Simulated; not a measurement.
# Cu2Sn2, a composed functional: a self-consistent calculation at fixed positions

Program: an electronic-structure code (development build), plane waves with its own PAW datasets. The cell matches entry 9008892 of the Crystallography Open Database, at 0.967 times its volume per atom.

## Input

Lengths are in Å, energies in eV and positions fractional. Keys for the starting density, mixing and convergence are left out.

```yaml
crystal:
  lattice:
    - [4.1427404, 0.0, 0.0]
    - [-2.0713702, 3.58772195, 0.0]
    - [0.0, 0.0, 5.02863429]
  atoms:
    - { symbol: Cu, position: [0.0, 0.0, 0.0], spin: 1.0 }
    - { symbol: Cu, position: [0.0, 0.0, 0.5], spin: 1.0 }
    - { symbol: Sn, position: [0.33333, 0.66667, 0.25], spin: 0.0 }
    - { symbol: Sn, position: [0.66666, 0.33333, 0.75], spin: 0.0 }
kpoints:
  mp_grid: { grid: [3, 3, 2], shift: [0, 0, 0] }
magnetization:
  spin_polarized: true
scf:
  occupations: { method: fermi_dirac }
hamiltonian:
  pseudopotentials: { kind: paw }
  xc:
    exchange: pbe
    correlation: pbe
    exx: [{ coeff: 0.386, omega: 0.604 }, { coeff: 0.051 }]
basis:
  ecutwfc: 420
```

## Result

The hybrid ran on the mesh above. Its free energy and density were then corrected to a 5×5×4 mesh, by adding the change that a PBE run showed between the two meshes.

- Free energy: -25308.0204 eV per cell, -6327.0051 eV per atom (its zero depends on the PAW datasets)
- Valence electrons: 66
- k-points at the start of the run: 6
- Spin: collinear, with every site's spin moment under 0.01 μB

Electrons near each atom are the smooth valence density's integral over a sphere (radii in Å: Cu 1.40, Sn 1.40). The spheres may overlap, only waves up to 11 Å⁻¹ are summed, and the values aren't ionic charges.

| Atom | Electrons |
|---|---|
| Cu 1 | 18.84 |
| Cu 2 | 18.84 |
| Sn 3 | 12.27 |
| Sn 4 | 12.27 |

Long-wave Fourier components of the smooth valence density, as its integral over the cell times exp(-iG·r), in electrons:

| h k l | d, Å | Re | Im |
|---|---|---|---|
| 0 1 0 | 3.588 | 22.1 | 0.00 |
| 1 0 0 | 3.588 | 22.1 | 0.00 |
| 1 -1 0 | 3.588 | 22.1 | 0.00 |
| 0 1 1 | 2.921 | 13.7 | 0.00 |
| 0 1 -1 | 2.921 | -13.7 | 0.00 |
| 1 0 1 | 2.921 | -13.7 | 0.00 |
| 1 0 -1 | 2.921 | 13.7 | 0.00 |
| 1 -1 1 | 2.921 | 13.7 | 0.00 |
| 1 -1 -1 | 2.921 | -13.7 | 0.00 |
| 0 0 2 | 2.514 | 12.9 | 0.00 |
| 1 1 0 | 2.071 | 34.4 | 0.00 |
| 1 -2 0 | 2.071 | 34.4 | 0.00 |
| 2 -1 0 | 2.071 | 34.4 | 0.00 |
| 0 1 2 | 2.059 | 28.8 | 0.00 |

This state isn't known to be the ground state.
